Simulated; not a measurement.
# Se8Pd2As2Na2, PBE: a self-consistent calculation at fixed positions

Program: an electronic-structure code (development build), plane waves with its own PAW datasets. The cell is a known structure type with other elements put in, then strained and with its atoms displaced. It was generated, and needn't be a real material.

## Input

Lengths are in Å, energies in eV and positions fractional. Keys for the starting density, mixing and convergence are left out.

```yaml
crystal:
  lattice:
    - [-0.261922, 7.662996, 0.09197]
    - [7.897788, -0.261922, -0.045225]
    - [3.855781, 3.623569, -6.77602]
  atoms:
    - { symbol: Se, position: [0.269884, 0.526132, 0.741061] }
    - { symbol: Se, position: [0.495998, 0.004515, 0.722174] }
    - { symbol: Se, position: [0.018281, 0.825967, 0.70615] }
    - { symbol: Se, position: [0.80977, 0.302941, 0.687148] }
    - { symbol: Se, position: [0.194173, 0.723012, 0.294972] }
    - { symbol: Se, position: [0.013363, 0.208479, 0.326957] }
    - { symbol: Se, position: [0.461648, 0.963951, 0.275381] }
    - { symbol: Se, position: [0.690475, 0.505712, 0.302228] }
    - { symbol: Pd, position: [0.967136, 0.481051, 0.015771] }
    - { symbol: Pd, position: [0.515213, 0.031306, 0.005347] }
    - { symbol: As, position: [0.259214, 0.760084, 0.500458] }
    - { symbol: As, position: [0.751159, 0.210809, 0.500116] }
    - { symbol: Na, position: [0.252496, 0.219315, 0.539652] }
    - { symbol: Na, position: [0.749448, 0.743307, 0.485471] }
kpoints:
  mp_grid: { grid: [3, 3, 3], shift: [0.5, 0.0, 0.0] }
magnetization:
  spin_polarized: false
scf:
  occupations: { method: fermi_dirac }
  lower_state_search: "off"
hamiltonian:
  pseudopotentials: { kind: paw }
  xc: pbe
basis:
  ecutwfc: 420
```

## Result

- Free energy: -70376.9134 eV per cell, -5026.9224 eV per atom (its zero depends on the PAW datasets)
- Energy extrapolated to zero smearing: -70376.8848 eV per cell
- Valence electrons: 212
- k-points at the start of the run: 14
- Spin: not polarised

Electrons near each atom are the smooth valence density's integral over a sphere (radii in Å: Se 1.40, Pd 1.40, As 1.40, Na 1.40). The spheres may overlap, only waves up to 11 Å⁻¹ are summed, and the values aren't ionic charges.

| Atom | Electrons |
|---|---|
| Se 1 | 15.29 |
| Se 2 | 15.46 |
| Se 3 | 15.06 |
| Se 4 | 15.18 |
| Se 5 | 15.20 |
| Se 6 | 15.45 |
| Se 7 | 16.82 |
| Se 8 | 14.98 |
| Pd 9 | 17.14 |
| Pd 10 | 17.75 |
| As 11 | 15.92 |
| As 12 | 15.38 |
| Na 13 | 8.21 |
| Na 14 | 8.14 |

Long-wave Fourier components of the smooth valence density, as its integral over the cell times exp(-iG·r), in electrons:

| h k l | d, Å | Re | Im |
|---|---|---|---|
| 0 1 1 | 6.850 | -0.04 | 0.17 |
| 0 0 1 | 6.798 | -41.5 | 0.55 |
| 0 1 0 | 6.790 | 8.14 | 0.60 |
| 1 0 0 | 6.732 | 2.43 | -2.76 |
| 1 0 1 | 6.602 | -4.79 | 4.34 |
| 1 -1 0 | 5.684 | -82.8 | -3.48 |
| 1 1 1 | 5.314 | -87.6 | 11.5 |
| 1 -1 -1 | 4.413 | -7.73 | -0.82 |
| 1 -1 1 | 4.309 | -15.4 | -4.06 |
| 1 1 0 | 4.205 | -4.41 | -10.4 |
| 1 1 2 | 4.169 | -8.87 | 6.73 |
| 0 1 2 | 3.946 | -4.27 | -16.9 |
| 0 2 1 | 3.942 | 50.3 | 6.32 |
| 1 0 -1 | 3.938 | -8.15 | -1.44 |

This state isn't known to be the ground state.
